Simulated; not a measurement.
# Ba2Ti2O6, PBE +U: a self-consistent calculation at fixed positions

Program: an electronic-structure code (development build), plane waves with its own PAW datasets. The cell matches entry 1513252 of the Crystallography Open Database, at 1.015 times its volume per atom.

## Input

Lengths are in Å, energies in eV and positions fractional. Keys for the starting density, mixing and convergence are left out.

```yaml
crystal:
  lattice:
    - [4.01087726, 4.01087726, 0.0]
    - [0.0, 4.01087726, 4.06183616]
    - [4.01087726, 0.0, 4.06183616]
  atoms:
    - { symbol: Ba, position: [0.0, 0.0, 0.0] }
    - { symbol: Ba, position: [0.5, 0.5, 0.5] }
    - { symbol: Ti, position: [0.262, 0.238, 0.238], spin: 1.0 }
    - { symbol: Ti, position: [0.762, 0.738, 0.738], spin: 1.0 }
    - { symbol: O, position: [0.4785, 0.0215, 0.0215] }
    - { symbol: O, position: [0.9785, 0.5215, 0.5215] }
    - { symbol: O, position: [0.4835, 0.0165, 0.5165] }
    - { symbol: O, position: [0.9835, 0.5165, 0.0165] }
    - { symbol: O, position: [0.4835, 0.5165, 0.0165] }
    - { symbol: O, position: [0.9835, 0.0165, 0.5165] }
kpoints:
  mp_grid: { grid: [4, 4, 4], shift: [0.0, 0.5, 0.5] }
magnetization:
  spin_polarized: true
scf:
  occupations: { method: fermi_dirac }
hamiltonian:
  pseudopotentials: { kind: paw }
  xc: pbe
  hubbard:
    projectors: all-electron-ortho-atomic
    sites: [{ species: Ti, l: d, u_eff: 1.8 }]
total_charge: 1
basis:
  ecutwfc: 420
```

## Result

- Free energy: -20325.8020 eV per cell, -2032.5802 eV per atom (its zero depends on the PAW datasets)
- Energy extrapolated to zero smearing: -20325.7125 eV per cell
- Valence electrons: 79
- k-points at the start of the run: 11
- Spin: collinear
- Total spin moment of the cell: about -0.3 μB

Electrons near each atom are the smooth valence density's integral over a sphere (radii in Å: Ba 1.40, Ti 1.40, O 0.95). The spheres may overlap, only waves up to 11 Å⁻¹ are summed, and the values aren't ionic charges. The spin moments are the program's own, from other spheres that don't overlap.

| Atom | Electrons | Spin moment, μB |
|---|---|---|
| Ba 1 | 7.40 | 0.00 |
| Ba 2 | 7.40 | 0.00 |
| Ti 3 | 11.80 | 0.01 |
| Ti 4 | 11.80 | 0.01 |
| O 5 | 5.70 | -0.02 |
| O 6 | 5.70 | -0.02 |
| O 7 | 5.64 | -0.06 |
| O 8 | 5.64 | -0.06 |
| O 9 | 5.64 | -0.06 |
| O 10 | 5.64 | -0.06 |

Long-wave Fourier components of the smooth valence density, as its integral over the cell times exp(-iG·r), in electrons:

| h k l | d, Å | Re | Im |
|---|---|---|---|
| 0 1 1 | 4.062 | -16.7 | -1.16 |
| 1 0 1 | 4.011 | -16.9 | 0.00 |
| 1 1 0 | 4.011 | -16.9 | 0.00 |
| 1 0 -1 | 2.854 | 11.4 | -4.47 |
| 1 1 2 | 2.854 | 11.4 | 4.47 |
| 1 2 1 | 2.854 | 11.4 | 4.47 |
| 1 -1 0 | 2.854 | 11.4 | -4.47 |
| 0 1 -1 | 2.836 | 11.1 | 0.00 |
| 2 1 1 | 2.836 | 11.1 | 0.00 |
| 0 0 2 | 2.325 | 13.7 | -6.73 |
| 0 2 0 | 2.325 | 13.7 | -6.73 |
| 2 0 0 | 2.325 | 13.7 | 6.73 |
| 2 2 2 | 2.325 | 13.7 | -6.73 |
| 0 2 2 | 2.031 | 27.8 | -5.36 |

This state isn't known to be the ground state.
